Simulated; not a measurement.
# Sn, r2SCAN: a self-consistent calculation at fixed positions

Program: an electronic-structure code (development build), plane waves with its own PAW datasets. The system is an isolated atom, molecule or cluster in a periodic box.

## Input

Lengths are in Å, energies in eV and positions fractional. Keys for the starting density, mixing and convergence are left out.

```yaml
crystal:
  lattice:
    - [9.257455, 0.0, 0.0]
    - [0.0, 10.701272, 0.0]
    - [0.0, 0.0, 11.686849]
  atoms:
    - { symbol: Sn, position: [0.830296, 0.613553, 0.923003] }
kpoints:
  mp_grid: { grid: [1, 1, 1], shift: [0.0, 0.0, 0.0] }
magnetization:
  spin_polarized: false
scf:
  occupations: { method: fermi_dirac, width: 0.0191 }
  lower_state_search: "off"
hamiltonian:
  pseudopotentials: { kind: paw }
  xc: r2scan
basis:
  ecutwfc: 500
```

## Result

- Free energy: -6034.3734 eV per cell, -6034.3734 eV per atom (its zero depends on the PAW datasets)
- Energy extrapolated to zero smearing: -6034.3369 eV per cell
- Valence electrons: 14
- k-points at the start of the run: 1
- Spin: not polarised

Electrons near each atom are the smooth valence density's integral over a sphere (radii in Å: Sn 1.40). The spheres may overlap, only waves up to 11 Å⁻¹ are summed, and the values aren't ionic charges.

| Atom | Electrons |
|---|---|
| Sn 1 | 11.95 |

Long-wave Fourier components of the smooth valence density, as its integral over the cell times exp(-iG·r), in electrons:

| h k l | d, Å | Re | Im |
|---|---|---|---|
| 0 0 1 | 11.687 | 11.8 | 6.20 |
| 0 1 0 | 10.701 | -9.99 | 8.65 |
| 1 0 0 | 9.258 | 6.28 | 11.4 |
| 0 1 1 | 7.892 | -12.3 | 2.87 |
| 0 1 -1 | 7.892 | -4.61 | 11.8 |
| 1 0 1 | 7.257 | 0.26 | 12.4 |
| 1 0 -1 | 7.257 | 10.4 | 6.83 |
| 1 1 0 | 7.001 | -11.6 | -4.26 |
| 1 -1 0 | 7.001 | 2.56 | -12.1 |
| 1 1 1 | 6.006 | -7.91 | -8.77 |
| 1 1 -1 | 6.006 | -11.7 | 1.54 |
| 1 -1 1 | 6.006 | 7.55 | -9.09 |
| 1 -1 -1 | 6.006 | -3.21 | -11.4 |
| 0 0 2 | 5.843 | 6.64 | 9.63 |

This state isn't known to be the ground state.
